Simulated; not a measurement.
# O8KRu4, a composed functional: a self-consistent calculation at fixed positions

Program: an electronic-structure code (development build), plane waves with its own PAW datasets. The cell is strained, with displaced atoms. It was generated, and needn't be a real material.

## Input

Lengths are in Å, energies in eV and positions fractional. Keys for the starting density, mixing and convergence are left out.

```yaml
crystal:
  lattice:
    - [-0.016133, -4.0e-05, 3.170438]
    - [5.039572, -5.049627, 1.559783]
    - [5.023033, 5.016955, -1.610782]
  atoms:
    - { symbol: O, position: [0.215414, 0.379747, 0.700389] }
    - { symbol: O, position: [0.525569, 0.303387, 0.38479] }
    - { symbol: O, position: [0.806582, 0.590675, 0.296092] }
    - { symbol: O, position: [0.476376, 0.687245, 0.615221] }
    - { symbol: K, position: [0.457896, 0.988982, 0.99317] }
    - { symbol: Ru, position: [0.105452, 0.194724, 0.488351] }
    - { symbol: Ru, position: [0.362061, 0.470364, 0.163702] }
    - { symbol: Ru, position: [0.815808, 0.808186, 0.468128] }
    - { symbol: Ru, position: [0.639121, 0.513255, 0.80695] }
    - { symbol: O, position: [0.206636, 0.929019, 0.333652] }
    - { symbol: O, position: [0.135476, 0.655706, 0.954554] }
    - { symbol: O, position: [0.798968, 0.051253, 0.663122] }
    - { symbol: O, position: [0.884646, 0.338757, 0.065777] }
kpoints:
  mp_grid: { grid: [6, 3, 3], shift: [0.5, 0.5, 0.5] }
magnetization:
  spin_polarized: false
scf:
  occupations: { method: fermi_dirac, width: 0.122 }
  lower_state_search: "off"
hamiltonian:
  pseudopotentials: { kind: paw }
  xc: { exchange: { slater: 0.55, b88: 0.45 }, correlation: pbesol }
basis:
  ecutwfc: 420
```

## Result

- Free energy: -29171.8256 eV per cell, -2243.9866 eV per atom (its zero depends on the PAW datasets)
- Energy extrapolated to zero smearing: -29171.5883 eV per cell
- Valence electrons: 121
- k-points at the start of the run: 27
- Spin: not polarised

Electrons near each atom are the smooth valence density's integral over a sphere (radii in Å: O 0.95, K 1.40, Ru 1.40). The spheres may overlap, only waves up to 11 Å⁻¹ are summed, and the values aren't ionic charges.

| Atom | Electrons |
|---|---|
| O 1 | 5.67 |
| O 2 | 5.75 |
| O 3 | 5.68 |
| O 4 | 5.67 |
| K 5 | 7.83 |
| Ru 6 | 15.46 |
| Ru 7 | 15.89 |
| Ru 8 | 15.35 |
| Ru 9 | 15.70 |
| O 10 | 5.59 |
| O 11 | 5.60 |
| O 12 | 5.49 |
| O 13 | 5.66 |

Long-wave Fourier components of the smooth valence density, as its integral over the cell times exp(-iG·r), in electrons:

| h k l | d, Å | Re | Im |
|---|---|---|---|
| 0 1 0 | 7.140 | -19.1 | -1.39 |
| 0 0 1 | 7.093 | -15.1 | -3.14 |
| 0 1 -1 | 5.033 | -16.8 | 1.32 |
| 0 1 1 | 5.031 | -19.8 | -1.07 |
| 0 2 0 | 3.570 | 8.16 | 3.95 |
| 0 0 2 | 3.547 | 9.03 | 2.58 |
| 0 2 -1 | 3.189 | 16.4 | -1.91 |
| 0 2 1 | 3.188 | 35.4 | 4.49 |
| 0 1 -2 | 3.177 | 28.6 | -4.00 |
| 0 1 2 | 3.176 | 14.4 | 5.26 |
| 1 0 -1 | 3.033 | -3.23 | -2.80 |
| 1 1 -1 | 3.024 | 0.65 | -0.02 |
| 1 0 0 | 3.024 | -3.23 | 1.00 |
| 1 1 0 | 3.015 | 0.31 | -3.47 |

This state isn't known to be the ground state.
